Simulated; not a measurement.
# Fe4C4O12, PBE +U: a self-consistent calculation at fixed positions

Program: an electronic-structure code (development build), plane waves with its own PAW datasets. The cell matches entry 9016599 of the Crystallography Open Database, at 0.994 times its volume per atom.

## Input

Lengths are in Å, energies in eV and positions fractional. Keys for the starting density, mixing and convergence are left out.

```yaml
crystal:
  lattice:
    - [0.0, 2.63632763, 9.50843764]
    - [4.56624905, 0.0, 0.0]
    - [0.0, -2.63632763, 4.75421882]
  atoms:
    - { symbol: Fe, position: [0.0, 0.0, 0.0] }
    - { symbol: Fe, position: [0.5, 0.5, 0.0] }
    - { symbol: Fe, position: [0.0, 0.5, 0.5] }
    - { symbol: Fe, position: [0.5, 0.0, 0.5] }
    - { symbol: C, position: [0.25, 0.0, 0.25] }
    - { symbol: C, position: [0.75, 0.5, 0.25] }
    - { symbol: C, position: [0.25, 0.5, 0.75] }
    - { symbol: C, position: [0.75, 0.0, 0.75] }
    - { symbol: O, position: [0.25, 0.2777, 0.25] }
    - { symbol: O, position: [0.75, 0.7777, 0.25] }
    - { symbol: O, position: [0.38885, 0.86115, 0.9723] }
    - { symbol: O, position: [0.88885, 0.36115, 0.9723] }
    - { symbol: O, position: [0.11115, 0.86115, 0.5277] }
    - { symbol: O, position: [0.61115, 0.36115, 0.5277] }
    - { symbol: O, position: [0.25, 0.2223, 0.75] }
    - { symbol: O, position: [0.75, 0.7223, 0.75] }
    - { symbol: O, position: [0.11115, 0.63885, 0.0277] }
    - { symbol: O, position: [0.61115, 0.13885, 0.0277] }
    - { symbol: O, position: [0.38885, 0.63885, 0.4723] }
    - { symbol: O, position: [0.88885, 0.13885, 0.4723] }
kpoints:
  mp_grid: { grid: [3, 4, 5], shift: [0.0, 0.5, 0.5] }
magnetization:
  spin_polarized: true
scf:
  occupations: { method: fermi_dirac }
hamiltonian:
  pseudopotentials: { kind: paw }
  xc: pbe
  hubbard: { projectors: atomic, sites: [{ species: Fe, l: d, u_eff: 6.2 }] }
basis:
  ecutwfc: 420
```

## Result

- Free energy: -25720.9076 eV per cell, -1286.0454 eV per atom (its zero depends on the PAW datasets)
- Energy extrapolated to zero smearing: -25720.9076 eV per cell
- Valence electrons: 152
- k-points at the start of the run: 30 (the crystal's symmetry wasn't imposed)
- Spin: collinear
- Total spin moment of the cell: about 0.0 μB

Electrons near each atom are the smooth valence density's integral over a sphere (radii in Å: Fe 1.40, C 1.06, O 0.95). The spheres may overlap, only waves up to 11 Å⁻¹ are summed, and the values aren't ionic charges. The spin moments are the program's own, from other spheres that don't overlap.

| Atom | Electrons | Spin moment, μB |
|---|---|---|
| Fe 1 | 15.75 | -3.41 |
| Fe 2 | 15.75 | -3.41 |
| Fe 3 | 15.75 | 3.41 |
| Fe 4 | 15.75 | 3.41 |
| C 5 | 6.20 | 0.00 |
| C 6 | 6.20 | 0.00 |
| C 7 | 6.20 | 0.00 |
| C 8 | 6.20 | 0.00 |
| O 9 | 6.07 | 0.00 |
| O 10 | 6.07 | 0.00 |
| O 11 | 6.07 | 0.00 |
| O 12 | 6.07 | 0.00 |
| O 13 | 6.07 | 0.00 |
| O 14 | 6.07 | 0.00 |
| O 15 | 6.07 | 0.00 |
| O 16 | 6.07 | 0.00 |
| O 17 | 6.07 | 0.00 |
| O 18 | 6.07 | 0.00 |
| O 19 | 6.07 | 0.00 |
| O 20 | 6.07 | 0.00 |

Long-wave Fourier components of the smooth valence density, as its integral over the cell times exp(-iG·r), in electrons:

| h k l | d, Å | Re | Im |
|---|---|---|---|
| 1 1 0 | 3.811 | 0.06 | 0.00 |
| 1 -1 0 | 3.811 | -0.06 | 0.00 |
| 2 0 0 | 3.458 | 26.5 | 0.00 |
| 1 1 1 | 3.458 | 26.7 | 0.00 |
| 1 -1 1 | 3.458 | 26.7 | 0.00 |
| 2 0 2 | 2.648 | 59.8 | 0.00 |
| 3 1 1 | 2.648 | 59.8 | 0.00 |
| 3 -1 1 | 2.648 | 59.8 | 0.00 |
| 4 0 2 | 2.377 | -11.5 | 0.00 |
| 3 1 2 | 2.313 | 0.38 | 0.00 |
| 3 -1 2 | 2.313 | -0.38 | 0.00 |
| 1 1 -1 | 2.283 | 24.8 | 0.00 |
| 1 -1 -1 | 2.283 | 24.8 | 0.00 |
| 0 2 0 | 2.283 | 24.9 | 0.00 |

This state isn't known to be the ground state.
